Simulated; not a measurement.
# TeNi, HSE06: a self-consistent calculation at fixed positions

Program: an electronic-structure code (development build), plane waves with its own PAW datasets. The cell is a known structure type with other elements put in, at an estimated volume. It was generated, and needn't be a real material.

## Input

Lengths are in Å, energies in eV and positions fractional. Keys for the starting density, mixing and convergence are left out.

```yaml
crystal:
  lattice:
    - [0.0, 2.871929, 2.871929]
    - [2.871929, 0.0, 2.871929]
    - [2.871929, 2.871929, 0.0]
  atoms:
    - { symbol: Te, position: [0.5, 0.5, 0.5] }
    - { symbol: Ni, position: [0.0, 0.0, 0.0], spin: 2.0 }
kpoints:
  mp_grid: { grid: [5, 5, 5], shift: [0, 0, 0] }
magnetization:
  spin_polarized: true
scf:
  occupations: { method: methfessel_paxton, width: 0.0269 }
hamiltonian:
  pseudopotentials: { kind: paw }
  xc: hse06
basis:
  ecutwfc: 420
```

## Result

- Free energy: -12822.2667 eV per cell, -6411.1333 eV per atom (its zero depends on the PAW datasets)
- Energy extrapolated to zero smearing: -12822.2666 eV per cell
- Valence electrons: 34
- k-points at the start of the run: 10
- Spin: collinear
- Total spin moment of the cell: about 1.6 μB

Electrons near each atom are the smooth valence density's integral over a sphere (radii in Å: Te 1.40, Ni 1.38). The spheres may overlap, only waves up to 11 Å⁻¹ are summed, and the values aren't ionic charges. The spin moments are the program's own, from other spheres that don't overlap.

| Atom | Electrons | Spin moment, μB |
|---|---|---|
| Te 1 | 14.05 | 0.09 |
| Ni 2 | 17.01 | 1.41 |

Long-wave Fourier components of the smooth valence density, as the integral over the cell of the density times exp(-iG·r), in electrons:

| h k l | d, Å | Re | Im |
|---|---|---|---|
| 0 1 0 | 3.316 | 3.91 | 0.00 |
| 1 0 0 | 3.316 | 3.91 | 0.00 |
| 1 1 1 | 3.316 | 3.91 | 0.00 |
| 0 0 1 | 3.316 | 3.91 | 0.00 |
| 0 1 1 | 2.872 | 22.2 | 0.00 |
| 1 0 1 | 2.872 | 22.2 | 0.00 |
| 1 1 0 | 2.872 | 22.2 | 0.00 |
| 1 2 1 | 2.031 | 16.7 | 0.00 |
| 2 1 1 | 2.031 | 16.8 | 0.00 |
| 1 1 2 | 2.031 | 16.7 | 0.00 |
| 1 -1 0 | 2.031 | 16.7 | 0.00 |
| 0 1 -1 | 2.031 | 16.8 | 0.00 |
| 1 0 -1 | 2.031 | 16.7 | 0.00 |
| 1 2 2 | 1.732 | 4.34 | 0.00 |

This state isn't known to be the ground state.
